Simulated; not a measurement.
# Ag6P2O7, PBE: a self-consistent calculation at fixed positions

Program: an electronic-structure code (development build), plane waves with its own PAW datasets. The cell is a crystal's, with a point defect. It was generated, and needn't be a real material.

## Input

Lengths are in Å, energies in eV and positions fractional. Keys for the starting density, mixing and convergence are left out.

```yaml
crystal:
  lattice:
    - [5.907029, 0.035644, 0.156804]
    - [0.035644, 6.054392, -0.062104]
    - [0.156804, -0.062104, 6.151952]
  atoms:
    - { symbol: Ag, position: [0.260846, 0.000388, 0.480151] }
    - { symbol: Ag, position: [0.520958, 0.260191, 0.011785] }
    - { symbol: Ag, position: [0.759889, 0.014916, 0.476049] }
    - { symbol: Ag, position: [0.497135, 0.758557, 0.001981] }
    - { symbol: Ag, position: [0.981302, 0.513051, 0.245328] }
    - { symbol: Ag, position: [0.996265, 0.501151, 0.74584] }
    - { symbol: P, position: [0.996855, 0.012761, 0.980323] }
    - { symbol: P, position: [0.49136, 0.487954, 0.511504] }
    - { symbol: O, position: [0.153187, 0.141256, 0.144827] }
    - { symbol: O, position: [0.652066, 0.353462, 0.340231] }
    - { symbol: O, position: [0.853613, 0.855215, 0.138744] }
    - { symbol: O, position: [0.351582, 0.632315, 0.37474] }
    - { symbol: O, position: [0.161304, 0.835205, 0.845889] }
    - { symbol: O, position: [0.853571, 0.153691, 0.852289] }
    - { symbol: O, position: [0.340557, 0.375894, 0.667356] }
kpoints:
  mp_grid: { grid: [3, 3, 3], shift: [0.5, 0.5, 0.0] }
magnetization:
  spin_polarized: false
scf:
  occupations: { method: gaussian, width: 0.0282 }
  lower_state_search: "off"
hamiltonian:
  pseudopotentials: { kind: paw }
  xc: pbe
total_charge: 1
basis:
  ecutwfc: 420
```

## Result

- Free energy: -51030.9997 eV per cell, -3402.0666 eV per atom (its zero depends on the PAW datasets)
- Energy extrapolated to zero smearing: -51030.9989 eV per cell
- Valence electrons: 165
- k-points at the start of the run: 14
- Spin: not polarised

Electrons near each atom are the smooth valence density's integral over a sphere (radii in Å: Ag 1.40, P 1.39, O 0.95). The spheres may overlap, only waves up to 11 Å⁻¹ are summed, and the values aren't ionic charges.

| Atom | Electrons |
|---|---|
| Ag 1 | 17.82 |
| Ag 2 | 17.89 |
| Ag 3 | 17.83 |
| Ag 4 | 17.80 |
| Ag 5 | 17.86 |
| Ag 6 | 17.87 |
| P 7 | 9.15 |
| P 8 | 8.67 |
| O 9 | 5.76 |
| O 10 | 5.78 |
| O 11 | 5.78 |
| O 12 | 5.85 |
| O 13 | 5.74 |
| O 14 | 5.92 |
| O 15 | 5.91 |

Long-wave Fourier components of the smooth valence density, as its integral over the cell times exp(-iG·r), in electrons:

| h k l | d, Å | Re | Im |
|---|---|---|---|
| 0 0 1 | 6.145 | 4.16 | -8.90 |
| 0 1 0 | 6.053 | 1.68 | -4.58 |
| 1 0 0 | 5.901 | 3.30 | -0.95 |
| 1 0 1 | 4.372 | -5.77 | 8.77 |
| 0 1 -1 | 4.358 | -13.7 | 5.60 |
| 0 1 1 | 4.268 | -9.47 | 0.34 |
| 1 1 0 | 4.252 | -4.46 | 4.25 |
| 1 -1 0 | 4.199 | -19.4 | -2.00 |
| 1 0 -1 | 4.149 | -18.7 | 1.06 |
| 1 -1 1 | 3.553 | -2.28 | -5.27 |
| 1 1 1 | 3.535 | -3.54 | -1.47 |
| 1 1 -1 | 3.460 | 2.46 | -4.49 |
| 1 -1 -1 | 3.386 | 6.87 | 3.08 |
| 0 0 2 | 3.072 | 18.9 | 7.88 |

This state isn't known to be the ground state.
